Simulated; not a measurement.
# C3AsH7, PBE: a self-consistent calculation at fixed positions

Program: an electronic-structure code (development build), plane waves with its own PAW datasets. The system is an isolated atom, molecule or cluster in a periodic box.

## Input

Lengths are in Å, energies in eV and positions fractional. Keys for the starting density, mixing and convergence are left out.

```yaml
crystal:
  lattice:
    - [11.755078, 0.0, 0.0]
    - [0.0, 10.672726, 0.0]
    - [0.0, 0.0, 9.790698]
  atoms:
    - { symbol: C, position: [0.634790588, 0.464660852, 0.499195721] }
    - { symbol: C, position: [0.543207454, 0.430036316, 0.564853694] }
    - { symbol: As, position: [0.429825202, 0.559020784, 0.612160147] }
    - { symbol: C, position: [0.385536804, 0.607719097, 0.430215282] }
    - { symbol: H, position: [0.696384349, 0.399160283, 0.471842805] }
    - { symbol: H, position: [0.65263102, 0.567463808, 0.469361084] }
    - { symbol: H, position: [0.525449126, 0.334406194, 0.587933183] }
    - { symbol: H, position: [0.509145912, 0.663337561, 0.635467717] }
    - { symbol: H, position: [0.375063963, 0.513055389, 0.364532283] }
    - { symbol: H, position: [0.303615651, 0.661833437, 0.432330922] }
    - { symbol: H, position: [0.446694296, 0.665593806, 0.375068141] }
kpoints:
  mp_grid: { grid: [1, 1, 1], shift: [0.0, 0.0, 0.0] }
magnetization:
  spin_polarized: false
scf:
  occupations: { method: fermi_dirac }
  lower_state_search: "off"
hamiltonian:
  pseudopotentials: { kind: paw }
  xc: pbe
basis:
  ecutwfc: 420
```

## Result

- Free energy: -5719.2549 eV per cell, -519.9323 eV per atom (its zero depends on the PAW datasets)
- Energy extrapolated to zero smearing: -5719.2549 eV per cell
- Valence electrons: 34
- k-points at the start of the run: 1
- Spin: not polarised

Electrons near each atom are the smooth valence density's integral over a sphere (radii in Å: C 1.06, As 1.40, H 0.66). The spheres may overlap, only waves up to 11 Å⁻¹ are summed, and the values aren't ionic charges.

| Atom | Electrons |
|---|---|
| C 1 | 4.61 |
| C 2 | 4.51 |
| As 3 | 14.62 |
| C 4 | 4.34 |
| H 5 | 0.93 |
| H 6 | 0.80 |
| H 7 | 0.90 |
| H 8 | 0.74 |
| H 9 | 0.75 |
| H 10 | 0.83 |
| H 11 | 0.87 |

Long-wave Fourier components of the smooth valence density, as the integral over the cell of the density times exp(-iG·r), in electrons:

| h k l | d, Å | Re | Im |
|---|---|---|---|
| 1 0 0 | 11.755 | -27.0 | -4.86 |
| 0 1 0 | 10.673 | -28.3 | 6.71 |
| 0 0 1 | 9.791 | -27.1 | 8.33 |
| 1 1 0 | 7.902 | 28.7 | -1.72 |
| 1 -1 0 | 7.902 | 16.5 | 9.09 |
| 1 0 1 | 7.523 | 22.9 | -5.42 |
| 1 0 -1 | 7.523 | 19.7 | 10.9 |
| 0 1 1 | 7.215 | 21.6 | -12.3 |
| 0 1 -1 | 7.215 | 23.6 | 2.95 |
| 1 1 1 | 6.149 | -23.5 | 9.48 |
| 1 1 -1 | 6.149 | -22.1 | -5.83 |
| 1 -1 1 | 6.149 | -15.8 | 1.35 |
| 1 -1 -1 | 6.149 | -9.89 | -12.5 |
| 2 0 0 | 5.878 | 12.1 | 8.70 |

This state isn't known to be the ground state.
